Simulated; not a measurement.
# Mg2Si2Ce, r2SCAN: a self-consistent calculation at fixed positions

Program: an electronic-structure code (development build), plane waves with its own PAW datasets. The cell is strained, with displaced atoms. It was generated, and needn't be a real material.

## Input

Lengths are in Å, energies in eV and positions fractional. Keys for the starting density, mixing and convergence are left out.

```yaml
crystal:
  lattice:
    - [4.24537, -0.006543, 0.10643]
    - [-0.006543, 4.275983, -0.076706]
    - [0.144369, -0.104049, 5.544029]
  atoms:
    - { symbol: Mg, position: [0.954032, 0.509468, 0.481135] }
    - { symbol: Mg, position: [0.484414, 0.999502, 0.480162] }
    - { symbol: Si, position: [0.503405, 0.481918, 0.242162] }
    - { symbol: Si, position: [0.475006, 0.527776, 0.778879] }
    - { symbol: Ce, position: [0.014656, 0.001154, 0.006549] }
kpoints:
  mp_grid: { grid: [4, 4, 3], shift: [0.0, 0.5, 0.0] }
magnetization:
  spin_polarized: false
scf:
  occupations: { method: fermi_dirac }
  lower_state_search: standard
hamiltonian:
  pseudopotentials: { kind: paw }
  xc: r2scan
basis:
  ecutwfc: 500
```

## Result

- Free energy: -11722.0211 eV per cell, -2344.4042 eV per atom (its zero depends on the PAW datasets)
- Energy extrapolated to zero smearing: -11721.9328 eV per cell
- Valence electrons: 40
- k-points at the start of the run: 24
- Spin: not polarised

Electrons near each atom are the smooth valence density's integral over a sphere (radii in Å: Mg 1.40, Si 1.40, Ce 1.40). The spheres may overlap, only waves up to 11 Å⁻¹ are summed, and the values aren't ionic charges.

| Atom | Electrons |
|---|---|
| Mg 1 | 9.27 |
| Mg 2 | 9.23 |
| Si 3 | 3.51 |
| Si 4 | 3.36 |
| Ce 5 | 9.26 |

Long-wave Fourier components of the smooth valence density, as its integral over the cell times exp(-iG·r), in electrons:

| h k l | d, Å | Re | Im |
|---|---|---|---|
| 0 0 1 | 5.536 | -8.06 | -2.54 |
| 0 1 0 | 4.274 | 2.78 | 0.60 |
| 1 0 0 | 4.241 | 2.43 | 0.58 |
| 1 0 1 | 3.453 | 5.93 | -2.11 |
| 0 1 -1 | 3.445 | 5.63 | -0.23 |
| 0 1 1 | 3.325 | 4.56 | -0.69 |
| 1 0 -1 | 3.287 | 4.72 | -1.83 |
| 1 -1 0 | 3.013 | -7.15 | -3.31 |
| 1 1 0 | 3.008 | -7.33 | -2.73 |
| 0 0 2 | 2.768 | 15.4 | 3.27 |
| 1 -1 1 | 2.718 | 16.1 | 4.04 |
| 1 1 1 | 2.655 | 16.5 | 3.28 |
| 1 1 -1 | 2.631 | 16.8 | 0.43 |
| 1 -1 -1 | 2.580 | 16.7 | 1.29 |

This state isn't known to be the ground state.
